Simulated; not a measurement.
# Bi2Cd2I2Se4, r2SCAN with spin-orbit coupling: a self-consistent calculation at fixed positions

Program: an electronic-structure code (development build), plane waves with its own PAW datasets. The cell matches entry 4001496 of the Crystallography Open Database, at 0.986 times its volume per atom.

## Input

Lengths are in Å, energies in eV and positions fractional. Keys for the starting density, mixing and convergence are left out.

```yaml
crystal:
  lattice:
    - [0.0, 4.171728, 0.0]
    - [6.796474, -2.085864, 0.0]
    - [0.155793, 0.0, -10.142514]
  atoms:
    - { symbol: Bi, position: [0.28679, 0.57358, 0.31286] }
    - { symbol: Bi, position: [0.71321, 0.42642, 0.68714] }
    - { symbol: Cd, position: [0.0, 0.0, 0.5] }
    - { symbol: Cd, position: [0.0, 0.0, 0.0] }
    - { symbol: I, position: [0.36088, 0.72176, 0.9234] }
    - { symbol: I, position: [0.63912, 0.27824, 0.0766] }
    - { symbol: Se, position: [0.92128, 0.84256, 0.25835] }
    - { symbol: Se, position: [0.07872, 0.15744, 0.74165] }
    - { symbol: Se, position: [0.35803, 0.71606, 0.55798] }
    - { symbol: Se, position: [0.64197, 0.28394, 0.44202] }
kpoints:
  mp_grid: { grid: [5, 3, 2], shift: [0.0, 0.5, 0.0] }
magnetization:
  noncollinear: true
  spin_orbit: true
scf:
  occupations: { method: fermi_dirac }
hamiltonian:
  pseudopotentials: { kind: paw_fr }
  xc: r2scan
basis:
  ecutwfc: 500
```

## Result

- Free energy: -78211.6011 eV per cell, -7821.1601 eV per atom (its zero depends on the PAW datasets)
- Energy extrapolated to zero smearing: -78211.6007 eV per cell
- Valence electrons: 168
- k-points at the start of the run: 16
- Spin: spinor wavefunctions, with every site's spin moment under 0.01 μB

Electrons near each atom are the smooth valence density's integral over a sphere (radii in Å: Bi 1.40, Cd 1.40, I 1.40, Se 1.40). The spheres may overlap, only waves up to 11 Å⁻¹ are summed, and the values aren't ionic charges.

| Atom | Electrons |
|---|---|
| Bi 1 | 12.72 |
| Bi 2 | 12.72 |
| Cd 3 | 18.61 |
| Cd 4 | 18.61 |
| I 5 | 15.14 |
| I 6 | 15.14 |
| Se 7 | 15.03 |
| Se 8 | 15.03 |
| Se 9 | 15.03 |
| Se 10 | 15.03 |

Long-wave Fourier components of the smooth valence density, as its integral over the cell times exp(-iG·r), in electrons:

| h k l | d, Å | Re | Im |
|---|---|---|---|
| 0 0 1 | 10.143 | -12.5 | 0.00 |
| 0 1 0 | 6.796 | 18.0 | 0.00 |
| 0 1 1 | 5.686 | 19.1 | 0.00 |
| 0 1 -1 | 5.606 | -1.97 | 0.00 |
| 0 0 2 | 5.071 | 27.0 | 0.00 |
| 0 1 2 | 4.095 | 11.4 | 0.00 |
| 0 1 -2 | 4.035 | 35.9 | 0.00 |
| 1 0 0 | 3.988 | 17.1 | 0.00 |
| 1 -1 0 | 3.988 | 17.1 | 0.00 |
| 1 0 1 | 3.717 | 11.2 | 0.00 |
| 1 -1 -1 | 3.717 | 11.2 | 0.00 |
| 1 0 -1 | 3.706 | -8.44 | 0.00 |
| 1 -1 1 | 3.706 | -8.44 | 0.00 |
| 0 2 0 | 3.398 | -12.1 | 0.00 |

This state isn't known to be the ground state.
